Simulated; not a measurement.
# Cs2Gd2Mn2Te6, r2SCAN: a self-consistent calculation at fixed positions

Program: an electronic-structure code (development build), plane waves with its own PAW datasets. The cell is a slab in vacuum. It was generated, and needn't be a real material.

## Input

Lengths are in Å, energies in eV and positions fractional. Keys for the starting density, mixing and convergence are left out.

```yaml
crystal:
  lattice:
    - [4.470175, 0.0, 0.0]
    - [-2.088075, 8.150131, 0.0]
    - [0.0, 0.0, 19.916762]
  atoms:
    - { symbol: Cs, position: [0.268341, 0.493833, 0.065029] }
    - { symbol: Cs, position: [0.727739, 0.452949, 0.338809] }
    - { symbol: Gd, position: [0.002297, 0.006071, 0.201293] }
    - { symbol: Gd, position: [0.053271, 0.944821, 0.504073] }
    - { symbol: Mn, position: [0.559111, 0.086107, 0.055583] }
    - { symbol: Mn, position: [0.414373, 0.864013, 0.364025] }
    - { symbol: Te, position: [0.572043, 0.232524, 0.179093] }
    - { symbol: Te, position: [0.41295, 0.696204, 0.45868] }
    - { symbol: Te, position: [0.299274, 0.709069, 0.241873] }
    - { symbol: Te, position: [0.65954, 0.140446, 0.521434] }
    - { symbol: Te, position: [0.956699, 0.886357, 0.0694] }
    - { symbol: Te, position: [0.117431, 0.095757, 0.353022] }
kpoints:
  mp_grid: { grid: [4, 3, 1], shift: [0.0, 0.0, 0.0] }
magnetization:
  spin_polarized: false
scf:
  occupations: { method: fermi_dirac, width: 0.0322 }
  lower_state_search: standard
hamiltonian:
  pseudopotentials: { kind: paw }
  xc: r2scan
basis:
  ecutwfc: 500
```

## Result

- Free energy: -79828.9237 eV per cell, -6652.4103 eV per atom (its zero depends on the PAW datasets)
- Energy extrapolated to zero smearing: -79828.9012 eV per cell
- Valence electrons: 180
- k-points at the start of the run: 7
- Spin: not polarised

Electrons near each atom are the smooth valence density's integral over a sphere (radii in Å: Cs 1.40, Gd 1.40, Mn 1.40, Te 1.40). The spheres may overlap, only waves up to 11 Å⁻¹ are summed, and the values aren't ionic charges.

| Atom | Electrons |
|---|---|
| Cs 1 | 6.68 |
| Cs 2 | 6.71 |
| Gd 3 | 15.89 |
| Gd 4 | 15.91 |
| Mn 5 | 14.01 |
| Mn 6 | 14.30 |
| Te 7 | 14.28 |
| Te 8 | 14.27 |
| Te 9 | 14.13 |
| Te 10 | 14.27 |
| Te 11 | 14.21 |
| Te 12 | 14.15 |

Long-wave Fourier components of the smooth valence density, as its integral over the cell times exp(-iG·r), in electrons:

| h k l | d, Å | Re | Im |
|---|---|---|---|
| 0 0 1 | 19.917 | -23.4 | -94.8 |
| 0 0 2 | 9.958 | 22.7 | -11.2 |
| 0 1 0 | 8.150 | 64.2 | 9.16 |
| 0 1 1 | 7.543 | -2.71 | -38.9 |
| 0 1 -1 | 7.543 | -15.6 | 14.4 |
| 0 0 3 | 6.639 | -22.9 | -21.8 |
| 0 1 2 | 6.307 | 1.14 | -7.65 |
| 0 1 -2 | 6.307 | 36.3 | 15.6 |
| 0 1 3 | 5.147 | -4.78 | -3.21 |
| 0 1 -3 | 5.147 | -20.8 | 14.0 |
| 0 0 4 | 4.979 | 19.4 | -14.2 |
| 1 0 0 | 4.330 | -8.35 | -13.6 |
| 1 -1 0 | 4.291 | -8.55 | -3.61 |
| 0 1 4 | 4.249 | 0.37 | -1.87 |

This state isn't known to be the ground state.
